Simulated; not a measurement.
# Hg6Tl2, PBE: a self-consistent calculation at fixed positions

Program: an electronic-structure code (development build), plane waves with its own PAW datasets. The cell is strained, with displaced atoms. It was generated, and needn't be a real material.

## Input

Lengths are in Å, energies in eV and positions fractional. Keys for the starting density, mixing and convergence are left out.

```yaml
crystal:
  lattice:
    - [4.545792, -0.267818, -4.576442]
    - [-0.216816, 4.414306, 0.051002]
    - [4.676825, -0.165814, 4.707475]
  atoms:
    - { symbol: Hg, position: [0.211954, 0.487679, 0.722265] }
    - { symbol: Hg, position: [0.771307, 0.416006, 0.278271] }
    - { symbol: Hg, position: [0.961283, 0.077428, 0.463051] }
    - { symbol: Hg, position: [0.501391, 0.913373, 0.997304] }
    - { symbol: Hg, position: [0.24424, 0.60724, 0.247461] }
    - { symbol: Hg, position: [0.680733, 0.49218, 0.809524] }
    - { symbol: Tl, position: [0.007939, 0.965514, 0.941102] }
    - { symbol: Tl, position: [0.491945, 0.980352, 0.433833] }
kpoints:
  mp_grid: { grid: [3, 4, 3], shift: [0.5, 0.5, 0.0] }
magnetization:
  spin_polarized: false
scf:
  occupations: { method: fermi_dirac }
  lower_state_search: "off"
hamiltonian:
  pseudopotentials: { kind: paw }
  xc: pbe
basis:
  ecutwfc: 420
```

## Result

- Free energy: -105765.5118 eV per cell, -13220.6890 eV per atom (its zero depends on the PAW datasets)
- Energy extrapolated to zero smearing: -105765.4755 eV per cell
- Valence electrons: 146
- k-points at the start of the run: 18
- Spin: not polarised

Electrons near each atom are the smooth valence density's integral over a sphere (radii in Å: Hg 1.40, Tl 1.40). The spheres may overlap, only waves up to 11 Å⁻¹ are summed, and the values aren't ionic charges.

| Atom | Electrons |
|---|---|
| Hg 1 | 18.60 |
| Hg 2 | 18.77 |
| Hg 3 | 18.76 |
| Hg 4 | 18.74 |
| Hg 5 | 18.75 |
| Hg 6 | 18.65 |
| Tl 7 | 11.30 |
| Tl 8 | 11.45 |

Long-wave Fourier components of the smooth valence density, as its integral over the cell times exp(-iG·r), in electrons:

| h k l | d, Å | Re | Im |
|---|---|---|---|
| 0 0 1 | 6.629 | 1.24 | -5.50 |
| 1 0 0 | 6.433 | -0.79 | 2.04 |
| 1 0 -1 | 4.639 | -19.4 | 3.11 |
| 1 0 1 | 4.594 | -14.8 | -0.44 |
| 0 1 0 | 4.398 | -11.6 | 3.86 |
| 1 -1 0 | 3.783 | -17.2 | 16.3 |
| 0 1 -1 | 3.756 | -2.52 | 23.6 |
| 0 1 1 | 3.580 | 0.89 | 8.79 |
| 1 1 0 | 3.496 | 17.4 | -11.3 |
| 1 -1 1 | 3.342 | -2.70 | 14.0 |
| 0 0 2 | 3.314 | -12.4 | 26.1 |
| 1 -1 -1 | 3.232 | -5.02 | -31.0 |
| 2 0 0 | 3.216 | -6.52 | -7.66 |
| 1 1 -1 | 3.153 | -3.71 | 3.29 |

This state isn't known to be the ground state.
